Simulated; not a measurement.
# Dy2Co4, PBE: a self-consistent calculation at fixed positions

Program: an electronic-structure code (development build), plane waves with its own PAW datasets. The cell is a known structure type with other elements put in, then strained and with its atoms displaced. It was generated, and needn't be a real material.

## Input

Lengths are in Å, energies in eV and positions fractional. Keys for the starting density, mixing and convergence are left out.

```yaml
crystal:
  lattice:
    - [0.082022, 3.599309, 3.554192]
    - [3.580424, 0.044413, 3.591802]
    - [3.601045, 3.657539, 0.023792]
  atoms:
    - { symbol: Dy, position: [0.987965, 0.971977, 0.988092] }
    - { symbol: Dy, position: [0.263202, 0.243036, 0.234298] }
    - { symbol: Co, position: [0.630617, 0.655137, 0.614699] }
    - { symbol: Co, position: [0.129665, 0.635624, 0.605905] }
    - { symbol: Co, position: [0.620511, 0.611988, 0.099395] }
    - { symbol: Co, position: [0.633192, 0.107901, 0.620422] }
kpoints:
  mp_grid: { grid: [5, 5, 4], shift: [0.5, 0.0, 0.0] }
magnetization:
  spin_polarized: false
scf:
  occupations: { method: fermi_dirac }
  lower_state_search: "off"
hamiltonian:
  pseudopotentials: { kind: paw }
  xc: pbe
basis:
  ecutwfc: 420
```

## Result

- Free energy: -41708.7539 eV per cell, -6951.4590 eV per atom (its zero depends on the PAW datasets)
- Energy extrapolated to zero smearing: -41707.9523 eV per cell
- Valence electrons: 108
- k-points at the start of the run: 51
- Spin: not polarised

Electrons near each atom are the smooth valence density's integral over a sphere (radii in Å: Dy 1.40, Co 1.39). The spheres may overlap, only waves up to 11 Å⁻¹ are summed, and the values aren't ionic charges.

| Atom | Electrons |
|---|---|
| Dy 1 | 18.11 |
| Dy 2 | 18.07 |
| Co 3 | 16.84 |
| Co 4 | 16.79 |
| Co 5 | 16.80 |
| Co 6 | 16.81 |

Long-wave Fourier components of the smooth valence density, as its integral over the cell times exp(-iG·r), in electrons:

| h k l | d, Å | Re | Im |
|---|---|---|---|
| 1 1 1 | 4.182 | -1.01 | -5.31 |
| 0 0 1 | 4.145 | -4.14 | 5.76 |
| 0 1 0 | 4.114 | -1.57 | 10.4 |
| 1 0 0 | 4.056 | -6.05 | 6.54 |
| 1 0 1 | 3.605 | -3.90 | 1.63 |
| 1 1 0 | 3.561 | -1.43 | 4.44 |
| 0 1 1 | 3.548 | -6.42 | 1.10 |
| 1 1 2 | 2.566 | 22.2 | 5.35 |
| 0 1 -1 | 2.539 | 21.5 | -4.49 |
| 1 2 1 | 2.535 | 20.8 | 11.7 |
| 2 1 1 | 2.528 | 20.8 | 10.1 |
| 1 -1 0 | 2.493 | 21.6 | 0.04 |
| 1 0 -1 | 2.492 | 21.7 | -0.81 |
| 2 1 2 | 2.187 | 25.5 | -16.2 |

This state isn't known to be the ground state.
